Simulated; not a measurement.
# YRu, PBE: a self-consistent calculation at fixed positions

Program: an electronic-structure code (development build), plane waves with its own PAW datasets. The cell is a known structure type with other elements put in, then strained and with its atoms displaced. It was generated, and needn't be a real material.

## Input

Lengths are in Å, energies in eV and positions fractional. Keys for the starting density, mixing and convergence are left out.

```yaml
crystal:
  lattice:
    - [3.486678, -0.033243, 0.09588]
    - [-0.033243, 3.481068, 0.07074]
    - [0.09588, 0.07074, 3.551718]
  atoms:
    - { symbol: "Y", position: [0.494889, 0.534362, 0.470839] }
    - { symbol: Ru, position: [0.928826, 0.000355, 0.06676] }
kpoints:
  mp_grid: { grid: [5, 5, 5], shift: [0.0, 0.5, 0.5] }
magnetization:
  spin_polarized: false
scf:
  occupations: { method: gaussian, width: 0.2621 }
  lower_state_search: "off"
hamiltonian:
  pseudopotentials: { kind: paw }
  xc: pbe
basis:
  ecutwfc: 420
```

## Result

- Free energy: -9727.4616 eV per cell, -4863.7308 eV per atom (its zero depends on the PAW datasets)
- Energy extrapolated to zero smearing: -9727.4316 eV per cell
- Valence electrons: 27
- k-points at the start of the run: 63
- Spin: not polarised

Electrons near each atom are the smooth valence density's integral over a sphere (radii in Å: Y 1.40, Ru 1.40). The spheres may overlap, only waves up to 11 Å⁻¹ are summed, and the values aren't ionic charges.

| Atom | Electrons |
|---|---|
| Y 1 | 9.09 |
| Ru 2 | 15.06 |

Long-wave Fourier components of the smooth valence density, as its integral over the cell times exp(-iG·r), in electrons:

| h k l | d, Å | Re | Im |
|---|---|---|---|
| 0 0 1 | 3.546 | 3.95 | -5.72 |
| 1 0 0 | 3.482 | 3.69 | 4.57 |
| 0 1 0 | 3.478 | 4.94 | 1.32 |
| 1 0 1 | 2.556 | 12.4 | 1.14 |
| 0 1 1 | 2.535 | 11.7 | -3.47 |
| 1 -1 0 | 2.487 | 11.1 | 4.46 |
| 1 1 0 | 2.436 | 10.8 | 2.62 |
| 0 1 -1 | 2.434 | 10.7 | 1.61 |
| 1 0 -1 | 2.419 | 8.79 | 5.24 |
| 1 1 1 | 2.074 | 3.05 | 0.16 |
| 1 -1 1 | 2.046 | 3.26 | -1.07 |
| 1 -1 -1 | 2.026 | 0.86 | 4.30 |
| 1 1 -1 | 1.948 | 1.01 | 5.11 |
| 0 0 2 | 1.773 | 5.06 | -2.66 |

This state isn't known to be the ground state.
